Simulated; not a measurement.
# Cs2NaVCl6, PBE with spin-orbit coupling: a self-consistent calculation at fixed positions

Program: an electronic-structure code (development build), plane waves with its own PAW datasets. The cell matches entry 4514492 of the Crystallography Open Database, at 1.039 times its volume per atom.

## Input

Lengths are in Å, energies in eV and positions fractional. Keys for the starting density, mixing and convergence are left out.

```yaml
crystal:
  lattice:
    - [0.0, 5.240539, 5.240539]
    - [5.240539, 0.0, 5.240539]
    - [5.240539, 5.240539, 0.0]
  atoms:
    - { symbol: Cs, position: [0.25, 0.25, 0.25] }
    - { symbol: Cs, position: [0.75, 0.75, 0.75] }
    - { symbol: Na, position: [0.5, 0.5, 0.5] }
    - { symbol: V, position: [0.0, 0.0, 0.0] }
    - { symbol: Cl, position: [0.23135, 0.76865, 0.76865] }
    - { symbol: Cl, position: [0.76865, 0.23135, 0.76865] }
    - { symbol: Cl, position: [0.76865, 0.23135, 0.23135] }
    - { symbol: Cl, position: [0.23135, 0.76865, 0.23135] }
    - { symbol: Cl, position: [0.76865, 0.76865, 0.23135] }
    - { symbol: Cl, position: [0.23135, 0.23135, 0.76865] }
kpoints:
  mp_grid: { grid: [3, 3, 3], shift: [0.0, 0.0, 0.0] }
magnetization:
  noncollinear: true
  spin_orbit: true
scf:
  occupations: { method: gaussian, width: 0.0961 }
hamiltonian:
  pseudopotentials: { kind: paw_fr }
  xc: pbe
basis:
  ecutwfc: 420
```

## Result

- Free energy: -22242.2305 eV per cell, -2224.2230 eV per atom (its zero depends on the PAW datasets)
- Energy extrapolated to zero smearing: -22242.1744 eV per cell
- Valence electrons: 82
- k-points at the start of the run: 4
- Spin: spinor wavefunctions, with every site's spin moment under 0.01 μB

Electrons near each atom are the smooth valence density's integral over a sphere (radii in Å: Cs 1.40, Na 1.40, V 1.40, Cl 1.28). The spheres may overlap, only waves up to 11 Å⁻¹ are summed, and the values aren't ionic charges.

| Atom | Electrons |
|---|---|
| Cs 1 | 6.68 |
| Cs 2 | 6.68 |
| Na 3 | 8.22 |
| V 4 | 11.99 |
| Cl 5 | 6.23 |
| Cl 6 | 6.23 |
| Cl 7 | 6.23 |
| Cl 8 | 6.23 |
| Cl 9 | 6.23 |
| Cl 10 | 6.23 |

Long-wave Fourier components of the smooth valence density, as its integral over the cell times exp(-iG·r), in electrons:

| h k l | d, Å | Re | Im |
|---|---|---|---|
| 0 0 1 | 6.051 | 7.44 | 0.00 |
| 0 1 0 | 6.051 | 7.44 | 0.00 |
| 1 0 0 | 6.051 | 7.44 | 0.00 |
| 1 1 1 | 6.051 | 7.44 | 0.00 |
| 0 1 1 | 5.240 | 18.2 | 0.00 |
| 1 0 1 | 5.240 | 18.2 | 0.00 |
| 1 1 0 | 5.240 | 18.2 | 0.00 |
| 0 1 -1 | 3.706 | 16.4 | 0.00 |
| 1 0 -1 | 3.706 | 16.4 | 0.00 |
| 1 1 2 | 3.706 | 16.4 | 0.00 |
| 1 2 1 | 3.706 | 16.4 | 0.00 |
| 1 -1 0 | 3.706 | 16.4 | 0.00 |
| 2 1 1 | 3.706 | 16.4 | 0.00 |
| 0 1 2 | 3.160 | 0.89 | 0.00 |

A later search on this cell and these settings reached a state 90 meV per atom lower, so the state above isn't the ground state.
